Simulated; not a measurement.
# Sb2Te4Sn, PBE: a self-consistent calculation at fixed positions

Program: an electronic-structure code (development build), plane waves with its own PAW datasets. The cell is a slab in vacuum. It was generated, and needn't be a real material.

## Input

Lengths are in Å, energies in eV and positions fractional. Keys for the starting density, mixing and convergence are left out.

```yaml
crystal:
  lattice:
    - [13.755008, 0.0, 0.0]
    - [-0.532909, -4.333138, 0.0]
    - [0.0, 0.0, 17.8455089]
  atoms:
    - { symbol: Sb, position: [0.296205, 0.901528, 0.56072752] }
    - { symbol: Sb, position: [0.675251, 0.084301, 0.58960266] }
    - { symbol: Te, position: [0.39706, 0.439044, 0.49046214] }
    - { symbol: Te, position: [0.545335, 0.919486, 0.43236051] }
    - { symbol: Sn, position: [0.987697, 0.146739, 0.45896857] }
    - { symbol: Te, position: [0.837322, 0.694581, 0.52760923] }
    - { symbol: Te, position: [0.159004, 0.767287, 0.41039734] }
kpoints:
  mp_grid: { grid: [2, 4, 1], shift: [0.5, 0.5, 0.0] }
magnetization:
  spin_polarized: false
scf:
  occupations: { method: fermi_dirac }
hamiltonian:
  pseudopotentials: { kind: paw }
  xc: pbe
basis:
  ecutwfc: 420
```

## Result

- Free energy: -46909.8277 eV per cell, -6701.4040 eV per atom (its zero depends on the PAW datasets)
- Energy extrapolated to zero smearing: -46909.7339 eV per cell
- Valence electrons: 108
- k-points at the start of the run: 4
- Spin: not polarised

Electrons near each atom are the smooth valence density's integral over a sphere (radii in Å: Sb 1.40, Te 1.40, Sn 1.40). The spheres may overlap, only waves up to 11 Å⁻¹ are summed, and the values aren't ionic charges.

| Atom | Electrons |
|---|---|
| Sb 1 | 12.93 |
| Sb 2 | 12.76 |
| Te 3 | 14.01 |
| Te 4 | 13.93 |
| Sn 5 | 11.96 |
| Te 6 | 13.96 |
| Te 7 | 13.92 |

Long-wave Fourier components of the smooth valence density, as its integral over the cell times exp(-iG·r), in electrons:

| h k l | d, Å | Re | Im |
|---|---|---|---|
| 0 0 1 | 17.846 | -98.1 | -3.32 |
| 1 0 0 | 13.652 | -8.04 | -4.73 |
| 1 0 1 | 10.843 | -2.16 | -0.29 |
| 1 0 -1 | 10.843 | 16.4 | 8.72 |
| 0 0 2 | 8.923 | 72.3 | 5.63 |
| 1 0 2 | 7.469 | 9.85 | 4.05 |
| 1 0 -2 | 7.469 | -19.3 | -9.79 |
| 2 0 0 | 6.826 | -3.39 | 4.07 |
| 2 0 1 | 6.376 | -6.10 | -21.6 |
| 2 0 -1 | 6.376 | 9.71 | 6.67 |
| 0 0 3 | 5.949 | -39.9 | -6.37 |
| 1 0 3 | 5.453 | -12.5 | -5.20 |
| 1 0 -3 | 5.453 | 15.8 | 7.52 |
| 2 0 2 | 5.421 | 15.9 | 41.0 |

This state isn't known to be the ground state.
